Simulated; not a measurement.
# Tl2Ru2, a composed functional: a self-consistent calculation at fixed positions

Program: an electronic-structure code (development build), plane waves with its own PAW datasets. The cell is a known structure type with other elements put in, then strained and with its atoms displaced. It was generated, and needn't be a real material.

## Input

Lengths are in Å, energies in eV and positions fractional. Keys for the starting density, mixing and convergence are left out.

```yaml
crystal:
  lattice:
    - [4.457803, -0.004226, -0.027483]
    - [-2.232561, 3.863668, 0.053451]
    - [-0.034369, 0.057342, 5.76586]
  atoms:
    - { symbol: Tl, position: [0.311539, 0.665321, 0.243949] }
    - { symbol: Tl, position: [0.699101, 0.363793, 0.750475] }
    - { symbol: Ru, position: [0.014648, 0.988974, 0.991478] }
    - { symbol: Ru, position: [0.030433, 0.006893, 0.491761] }
kpoints:
  mp_grid: { grid: [5, 5, 3], shift: [0.0, 0.5, 0.0] }
magnetization:
  spin_polarized: false
scf:
  occupations: { method: fermi_dirac }
  lower_state_search: "off"
hamiltonian:
  pseudopotentials: { kind: paw }
  xc: { exchange: slater, correlation: lda }
basis:
  ecutwfc: 420
```

## Result

- Free energy: -33804.9382 eV per cell, -8451.2345 eV per atom (its zero depends on the PAW datasets)
- Energy extrapolated to zero smearing: -33804.8354 eV per cell
- Valence electrons: 58
- k-points at the start of the run: 38
- Spin: not polarised

Electrons near each atom are the smooth valence density's integral over a sphere (radii in Å: Tl 1.40, Ru 1.40). The spheres may overlap, only waves up to 11 Å⁻¹ are summed, and the values aren't ionic charges.

| Atom | Electrons |
|---|---|
| Tl 1 | 11.30 |
| Tl 2 | 11.30 |
| Ru 3 | 14.81 |
| Ru 4 | 14.79 |

Long-wave Fourier components of the smooth valence density, as its integral over the cell times exp(-iG·r), in electrons:

| h k l | d, Å | Re | Im |
|---|---|---|---|
| 0 0 1 | 5.765 | 0.44 | 0.03 |
| 1 -1 0 | 3.863 | 13.3 | -4.18 |
| 0 1 0 | 3.861 | 13.2 | 1.24 |
| 1 0 0 | 3.858 | 17.0 | -3.09 |
| 1 -1 -1 | 3.240 | -12.5 | -0.67 |
| 0 1 1 | 3.238 | 11.7 | 0.31 |
| 1 0 -1 | 3.207 | 13.9 | 0.29 |
| 1 0 1 | 3.205 | -13.8 | 1.25 |
| 1 -1 1 | 3.179 | 11.8 | 0.77 |
| 0 1 -1 | 3.178 | -11.9 | 2.43 |
| 0 0 2 | 2.882 | 5.20 | 1.49 |
| 1 -1 -2 | 2.333 | 19.3 | -3.65 |
| 0 1 2 | 2.332 | 20.5 | 1.37 |
| 1 0 -2 | 2.309 | 17.6 | -3.78 |

This state isn't known to be the ground state.
